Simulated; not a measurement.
# Cr2O2Br2, PBE +U: a self-consistent calculation at fixed positions

Program: an electronic-structure code (development build), plane waves with its own PAW datasets. The cell is strained, with displaced atoms. It was generated, and needn't be a real material.

## Input

Lengths are in Å, energies in eV and positions fractional. Keys for the starting density, mixing and convergence are left out.

```yaml
crystal:
  lattice:
    - [3.881774, -0.000916, -0.029508]
    - [-0.000766, 3.216286, -0.021566]
    - [-0.06386, -0.055783, 8.557333]
  atoms:
    - { symbol: Cr, position: [0.25885, 0.259218, 0.099862], spin: -1.16 }
    - { symbol: Cr, position: [0.753478, 0.755744, 0.89921], spin: -1.16 }
    - { symbol: O, position: [0.256812, 0.751706, 0.962761], spin: 0.6 }
    - { symbol: O, position: [0.769938, 0.267783, 0.030929], spin: 0.6 }
    - { symbol: Br, position: [0.239321, 0.757258, 0.324064], spin: 0.6 }
    - { symbol: Br, position: [0.763031, 0.259026, 0.682391], spin: 0.6 }
kpoints:
  mp_grid: { grid: [5, 6, 2], shift: [0.0, 0.0, 0.0] }
magnetization:
  spin_polarized: true
scf:
  occupations: { method: fermi_dirac }
  lower_state_search: "off"
hamiltonian:
  pseudopotentials: { kind: paw }
  xc: pbe
  hubbard:
    projectors: all-electron-ortho-atomic
    sites: [{ species: Cr, l: d, u_eff: 5.53 }]
basis:
  ecutwfc: 420
```

## Result

- Free energy: -13453.8094 eV per cell, -2242.3016 eV per atom (its zero depends on the PAW datasets)
- Valence electrons: 54
- Spin: collinear
- Total spin moment of the cell: about -6.0 μB

Electrons near each atom are the smooth valence density's integral over a sphere (radii in Å: Cr 1.40, O 0.95, Br 1.40). The spheres may overlap, only waves up to 11 Å⁻¹ are summed, and the values aren't ionic charges. The spin moments are the program's own, from other spheres that don't overlap.

| Atom | Electrons | Spin moment, μB |
|---|---|---|
| Cr 1 | 13.66 | -2.58 |
| Cr 2 | 13.80 | -2.52 |
| O 3 | 5.79 | 0.10 |
| O 4 | 5.80 | 0.09 |
| Br 5 | 6.15 | 0.09 |
| Br 6 | 6.19 | 0.07 |

Long-wave Fourier components of the smooth valence density, as its integral over the cell times exp(-iG·r), in electrons:

| h k l | d, Å | Re | Im |
|---|---|---|---|
| 0 0 1 | 8.556 | 27.0 | 0.40 |
| 0 0 2 | 4.278 | 10.4 | 0.67 |
| 1 0 0 | 3.881 | 0.67 | -0.02 |
| 1 0 -1 | 3.555 | 16.5 | -0.22 |
| 1 0 1 | 3.515 | -16.5 | 0.46 |
| 0 1 0 | 3.216 | -0.73 | 0.04 |
| 0 1 -1 | 3.024 | 6.95 | -0.49 |
| 0 1 1 | 2.997 | -8.17 | 0.22 |
| 1 0 -2 | 2.896 | 9.56 | -0.49 |
| 1 0 2 | 2.853 | -9.60 | 0.21 |
| 0 0 3 | 2.852 | 6.39 | 0.05 |
| 0 1 -2 | 2.587 | 22.0 | -1.18 |
| 0 1 2 | 2.554 | -22.5 | 1.01 |
| 1 -1 0 | 2.477 | 4.75 | 0.16 |

This state isn't known to be the ground state.
